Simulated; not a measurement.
# Co2Br4, a composed functional: a self-consistent calculation at fixed positions

Program: an electronic-structure code (development build), plane waves with its own PAW datasets. The cell is strained, with displaced atoms. It was generated, and needn't be a real material.

## Input

Lengths are in Å, energies in eV and positions fractional. Keys for the starting density, mixing and convergence are left out.

```yaml
crystal:
  lattice:
    - [5.412433, 3.083419, 0.001812]
    - [-1.785545, 3.051203, -0.027562]
    - [1.837869, 3.028485, 6.026433]
  atoms:
    - { symbol: Co, position: [0.007016, 0.01566, 0.015634] }
    - { symbol: Co, position: [0.489131, 0.429264, 0.004565] }
    - { symbol: Br, position: [0.054548, 0.344625, 0.256366] }
    - { symbol: Br, position: [0.535933, 0.878685, 0.258322] }
    - { symbol: Br, position: [0.46162, 0.149402, 0.734676] }
    - { symbol: Br, position: [0.963192, 0.613222, 0.741172] }
kpoints:
  mp_grid: { grid: [3, 5, 3], shift: [0.5, 0.0, 0.0] }
magnetization:
  spin_polarized: false
scf:
  occupations: { method: fermi_dirac }
  lower_state_search: "off"
hamiltonian:
  pseudopotentials: { kind: paw }
  xc: { exchange: r2scan, correlation: pbe }
basis:
  ecutwfc: 500
```

## Result

- Free energy: -21432.6067 eV per cell, -3572.1011 eV per atom (its zero depends on the PAW datasets)
- Energy extrapolated to zero smearing: -21432.4570 eV per cell
- Valence electrons: 62
- k-points at the start of the run: 23
- Spin: not polarised

Electrons near each atom are the smooth valence density's integral over a sphere (radii in Å: Co 1.39, Br 1.40). The spheres may overlap, only waves up to 11 Å⁻¹ are summed, and the values aren't ionic charges.

| Atom | Electrons |
|---|---|
| Co 1 | 16.22 |
| Co 2 | 16.31 |
| Br 3 | 6.18 |
| Br 4 | 6.15 |
| Br 5 | 6.15 |
| Br 6 | 6.11 |

Long-wave Fourier components of the smooth valence density, as the integral over the cell of the density times exp(-iG·r), in electrons:

| h k l | d, Å | Re | Im |
|---|---|---|---|
| 0 0 1 | 6.039 | 29.6 | -1.94 |
| 1 0 1 | 5.537 | -0.41 | -2.47 |
| 1 0 0 | 5.535 | -0.16 | -2.37 |
| 0 1 0 | 3.407 | 1.24 | -8.07 |
| 1 0 2 | 3.382 | -0.38 | -2.75 |
| 1 0 -1 | 3.380 | 0.58 | -0.67 |
| 0 1 1 | 3.378 | 0.83 | -9.00 |
| 2 0 1 | 3.114 | 18.6 | -0.74 |
| 1 -1 0 | 3.090 | 19.2 | -3.77 |
| 1 1 1 | 3.059 | 17.5 | 2.81 |
| 0 0 2 | 3.019 | 13.4 | -3.57 |
| 2 0 2 | 2.768 | 15.7 | -2.31 |
| 2 0 0 | 2.767 | 32.1 | 0.22 |
| 1 -1 1 | 2.766 | 31.7 | -5.57 |

This state isn't known to be the ground state. Spin polarisation was switched off, and a magnetic state may lie much lower.
